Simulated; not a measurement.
# P2Fe2Se6, r2SCAN0: a self-consistent calculation at fixed positions

Program: an electronic-structure code (development build), plane waves with its own PAW datasets. The cell is strained, with displaced atoms. It was generated, and needn't be a real material.

## Input

Lengths are in Å, energies in eV and positions fractional. Keys for the starting density, mixing and convergence are left out.

```yaml
crystal:
  lattice:
    - [6.401791, 0.000574, -0.02491]
    - [-3.200398, 5.535677, 0.06899]
    - [-3.226972, 1.913805, 6.623604]
  atoms:
    - { symbol: P, position: [0.580441, 0.445114, 0.676795] }
    - { symbol: Fe, position: [0.823196, 0.153641, 0.505284] }
    - { symbol: Fe, position: [0.177298, 0.860292, 0.494516] }
    - { symbol: Se, position: [0.615796, 0.085779, 0.745556] }
    - { symbol: Se, position: [0.93966, 0.766382, 0.741035] }
    - { symbol: Se, position: [0.218647, 0.440726, 0.730873] }
    - { symbol: P, position: [0.445957, 0.586082, 0.342359] }
    - { symbol: Se, position: [0.414324, 0.891308, 0.256601] }
    - { symbol: Se, position: [0.087307, 0.229073, 0.252309] }
    - { symbol: Se, position: [0.730556, 0.607043, 0.254903] }
kpoints:
  mp_grid: { grid: [2, 2, 2], shift: [0, 0, 0] }
magnetization:
  spin_polarized: false
scf:
  occupations: { method: fermi_dirac }
hamiltonian:
  pseudopotentials: { kind: paw }
  xc: r2scan0
basis:
  ecutwfc: 500
```

## Result

The hybrid ran on the mesh above. Its free energy and density were then corrected to a 4×4×3 mesh, by adding the change that an r2SCAN run showed between the two meshes.

- Free energy: -43347.8425 eV per cell, -4334.7842 eV per atom (its zero depends on the PAW datasets)
- Valence electrons: 138
- k-points at the start of the run: 8
- Spin: not polarised

Electrons near each atom are the smooth valence density's integral over a sphere (radii in Å: P 1.39, Fe 1.40, Se 1.40). The spheres may overlap, only waves up to 11 Å⁻¹ are summed, and the values aren't ionic charges.

| Atom | Electrons |
|---|---|
| P 1 | 4.79 |
| Fe 2 | 15.19 |
| Fe 3 | 15.32 |
| Se 4 | 15.09 |
| Se 5 | 15.11 |
| Se 6 | 14.90 |
| P 7 | 5.77 |
| Se 8 | 15.55 |
| Se 9 | 15.00 |
| Se 10 | 15.19 |

Long-wave Fourier components of the smooth valence density, as its integral over the cell times exp(-iG·r), in electrons:

| h k l | d, Å | Re | Im |
|---|---|---|---|
| 0 0 1 | 6.591 | -37.5 | 0.00 |
| 1 -1 -1 | 5.359 | 7.39 | 8.92 |
| 1 0 0 | 5.342 | 9.75 | 0.65 |
| 0 1 0 | 5.302 | 12.9 | 5.16 |
| 0 1 1 | 4.873 | -7.78 | -1.70 |
| 1 0 -1 | 4.827 | -5.21 | -5.86 |
| 1 -1 0 | 4.799 | -7.90 | 6.47 |
| 1 -1 -2 | 3.721 | -13.0 | -5.61 |
| 1 0 1 | 3.696 | -12.9 | 7.05 |
| 0 1 -1 | 3.650 | -16.3 | 1.31 |
| 0 0 2 | 3.296 | -46.2 | -2.41 |
| 0 1 2 | 3.250 | 10.4 | -2.95 |
| 1 0 -2 | 3.214 | 8.37 | 1.38 |
| 2 -1 -1 | 3.201 | -8.84 | 2.22 |

This state isn't known to be the ground state.
